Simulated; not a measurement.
# PtCs, r2SCAN: a self-consistent calculation at fixed positions

Program: an electronic-structure code (development build), plane waves with its own PAW datasets. The cell is a known structure type with other elements put in, then strained and with its atoms displaced. It was generated, and needn't be a real material.

## Input

Lengths are in Å, energies in eV and positions fractional. Keys for the starting density, mixing and convergence are left out.

```yaml
crystal:
  lattice:
    - [4.106606, 0.035918, 0.014709]
    - [0.035918, 4.090324, 0.025661]
    - [0.014709, 0.025661, 4.073417]
  atoms:
    - { symbol: Pt, position: [0.015424, 0.012121, 0.013424] }
    - { symbol: Cs, position: [0.537058, 0.486825, 0.503709] }
kpoints:
  mp_grid: { grid: [5, 5, 5], shift: [0.0, 0.5, 0.0] }
magnetization:
  spin_polarized: false
scf:
  occupations: { method: gaussian, width: 0.0146 }
  lower_state_search: "off"
hamiltonian:
  pseudopotentials: { kind: paw }
  xc: r2scan
basis:
  ecutwfc: 500
```

## Result

- Free energy: -18221.1227 eV per cell, -9110.5614 eV per atom (its zero depends on the PAW datasets)
- Energy extrapolated to zero smearing: -18221.1220 eV per cell
- Valence electrons: 27
- k-points at the start of the run: 63
- Spin: not polarised

Electrons near each atom are the smooth valence density's integral over a sphere (radii in Å: Pt 1.40, Cs 1.40). The spheres may overlap, only waves up to 11 Å⁻¹ are summed, and the values aren't ionic charges.

| Atom | Electrons |
|---|---|
| Pt 1 | 16.74 |
| Cs 2 | 6.70 |

Long-wave Fourier components of the smooth valence density, as its integral over the cell times exp(-iG·r), in electrons:

| h k l | d, Å | Re | Im |
|---|---|---|---|
| 1 0 0 | 4.106 | 8.98 | -0.22 |
| 0 1 0 | 4.090 | 8.89 | -1.43 |
| 0 0 1 | 4.073 | 8.87 | -1.04 |
| 1 1 0 | 2.923 | 13.3 | -2.26 |
| 0 1 1 | 2.904 | 13.2 | -1.54 |
| 1 0 1 | 2.902 | 13.1 | -2.60 |
| 1 0 -1 | 2.882 | 13.2 | -0.69 |
| 1 -1 0 | 2.873 | 13.0 | -1.04 |
| 0 1 -1 | 2.868 | 13.1 | 0.37 |
| 1 1 1 | 2.391 | 6.62 | -1.88 |
| 1 1 -1 | 2.359 | 6.78 | -0.54 |
| 1 -1 -1 | 2.352 | 6.83 | 0.97 |
| 1 -1 1 | 2.343 | 6.80 | -0.36 |
| 2 0 0 | 2.053 | 7.24 | -1.62 |

This state isn't known to be the ground state.
